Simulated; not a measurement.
# Ga4Nd2, PBE with spin-orbit coupling: a self-consistent calculation at fixed positions

Program: an electronic-structure code (development build), plane waves with its own PAW datasets. The cell is a known structure type with other elements put in, at an estimated volume. It was generated, and needn't be a real material.

## Input

Lengths are in Å, energies in eV and positions fractional. Keys for the starting density, mixing and convergence are left out.

```yaml
crystal:
  lattice:
    - [3.10766335, 3.10766335, 6.2153267]
    - [-3.10766335, 3.10766335, 0.0]
    - [3.10766335, 3.10766335, 0.0]
  atoms:
    - { symbol: Ga, position: [0.25, 0.0, 0.25] }
    - { symbol: Ga, position: [0.75, 0.5, 0.25] }
    - { symbol: Ga, position: [0.25, 0.5, 0.75] }
    - { symbol: Ga, position: [0.75, 0.0, 0.75] }
    - { symbol: Nd, position: [0.0, 0.0, 0.0], spin: 3, spin_axis: [0.70711, 0.70711, 0.0] }
    - { symbol: Nd, position: [0.5, 0.5, 0.0], spin: -3, spin_axis: [0.70711, 0.70711, 0.0] }
kpoints:
  mp_grid: { grid: [3, 4, 5], shift: [0.5, 0.0, 0.5] }
magnetization:
  noncollinear: true
  spin_orbit: true
scf:
  occupations: { method: fermi_dirac, width: 0.027 }
hamiltonian:
  pseudopotentials: { kind: paw_fr }
  xc: pbe
basis:
  ecutwfc: 420
```

## Result

- Free energy: -29806.8978 eV per cell, -4967.8163 eV per atom (its zero depends on the PAW datasets)
- Energy extrapolated to zero smearing: -29806.8899 eV per cell
- Valence electrons: 80
- k-points at the start of the run: 24
- Spin: spinor wavefunctions
- Total spin moment of the cell: about (0.0, 0.0, 0.0) μB

Electrons near each atom are the smooth valence density's integral over a sphere (radii in Å: Ga 1.40, Nd 1.40). The spheres may overlap, only waves up to 11 Å⁻¹ are summed, and the values aren't ionic charges. The spin moments are the program's own, under a smooth weight round each atom that overlaps its neighbours', so an atom can show some of a neighbour's spin and they needn't add up to the total.

| Atom | Electrons | Spin moment (x, y, z), μB |
|---|---|---|
| Ga 1 | 12.30 | 0.00, 0.00, 0.00 |
| Ga 2 | 12.30 | 0.00, 0.00, 0.00 |
| Ga 3 | 12.30 | 0.00, 0.00, 0.00 |
| Ga 4 | 12.30 | 0.00, 0.00, 0.00 |
| Nd 5 | 11.91 | -0.14, -0.14, -2.84 |
| Nd 6 | 11.91 | 0.14, 0.14, 2.84 |

Long-wave Fourier components of the smooth valence density, as its integral over the cell times exp(-iG·r), in electrons:

| h k l | d, Å | Re | Im |
|---|---|---|---|
| 0 0 1 | 3.588 | 16.0 | 0.00 |
| 1 1 0 | 3.588 | 16.0 | 0.00 |
| 1 -1 0 | 3.588 | 16.0 | 0.00 |
| 2 0 1 | 3.588 | 16.0 | 0.00 |
| 1 1 1 | 3.108 | -23.2 | 0.00 |
| 1 -1 1 | 3.108 | -23.2 | 0.00 |
| 2 0 0 | 3.108 | -23.2 | 0.00 |
| 3 1 1 | 2.197 | 37.5 | 0.00 |
| 3 -1 1 | 2.197 | 37.5 | 0.00 |
| 0 2 0 | 2.197 | 37.5 | 0.00 |
| 1 1 -1 | 2.197 | 37.5 | 0.00 |
| 1 -1 -1 | 2.197 | 37.5 | 0.00 |
| 2 0 2 | 2.197 | 37.5 | 0.00 |
| 0 2 1 | 1.874 | 5.17 | 0.00 |

A later search on this cell and these settings reached a state 2.2 meV per atom lower, so the state above isn't the ground state. An open f shell has many self-consistent states, and a run often ends in a higher one.
